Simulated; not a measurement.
# Si2Pt2Th, r2SCAN: a self-consistent calculation at fixed positions

Program: an electronic-structure code (development build), plane waves with its own PAW datasets. The cell is strained, with displaced atoms. It was generated, and needn't be a real material.

## Input

Lengths are in Å, energies in eV and positions fractional. Keys for the starting density, mixing and convergence are left out.

```yaml
crystal:
  lattice:
    - [0.000637, 4.263381, 0.01129]
    - [4.286592, 0.000637, 0.01078]
    - [2.13122, 2.119029, -4.933223]
  atoms:
    - { symbol: Si, position: [0.373329, 0.381582, 0.258421] }
    - { symbol: Si, position: [0.618355, 0.611355, 0.766729] }
    - { symbol: Pt, position: [0.747361, 0.254255, 0.503689] }
    - { symbol: Pt, position: [0.238369, 0.736791, 0.515618] }
    - { symbol: Th, position: [0.01409, 0.000471, 0.999055] }
kpoints:
  mp_grid: { grid: [5, 5, 4], shift: [0.5, 0.5, 0.5] }
magnetization:
  spin_polarized: false
scf:
  occupations: { method: fermi_dirac, width: 0.0121 }
  lower_state_search: "off"
hamiltonian:
  pseudopotentials: { kind: paw }
  xc: r2scan
basis:
  ecutwfc: 500
```

## Result

- Free energy: -39601.5991 eV per cell, -7920.3198 eV per atom (its zero depends on the PAW datasets)
- Energy extrapolated to zero smearing: -39601.5985 eV per cell
- Valence electrons: 56
- k-points at the start of the run: 50
- Spin: not polarised

Electrons near each atom are the smooth valence density's integral over a sphere (radii in Å: Si 1.40, Pt 1.40, Th 1.40). The spheres may overlap, only waves up to 11 Å⁻¹ are summed, and the values aren't ionic charges.

| Atom | Electrons |
|---|---|
| Si 1 | 3.78 |
| Si 2 | 3.76 |
| Pt 3 | 17.27 |
| Pt 4 | 17.27 |
| Th 5 | 8.47 |

Long-wave Fourier components of the smooth valence density, as its integral over the cell times exp(-iG·r), in electrons:

| h k l | d, Å | Re | Im |
|---|---|---|---|
| 0 0 1 | 4.944 | -21.8 | 1.83 |
| 0 1 0 | 3.940 | 1.54 | -0.12 |
| 0 1 1 | 3.926 | 3.74 | 0.15 |
| 1 0 0 | 3.922 | 3.86 | -0.57 |
| 1 0 1 | 3.908 | 3.36 | -0.35 |
| 1 1 1 | 3.023 | -16.0 | -0.68 |
| 1 -1 0 | 3.022 | -16.1 | -0.69 |
| 0 1 -1 | 2.619 | 5.24 | 0.21 |
| 1 0 -1 | 2.614 | 2.27 | -0.30 |
| 0 1 2 | 2.607 | 3.93 | -0.13 |
| 1 0 2 | 2.601 | 2.58 | -0.24 |
| 1 1 0 | 2.588 | 21.2 | 1.13 |
| 1 -1 -1 | 2.579 | 21.1 | 1.20 |
| 1 -1 1 | 2.579 | 21.2 | -1.02 |

This state isn't known to be the ground state.
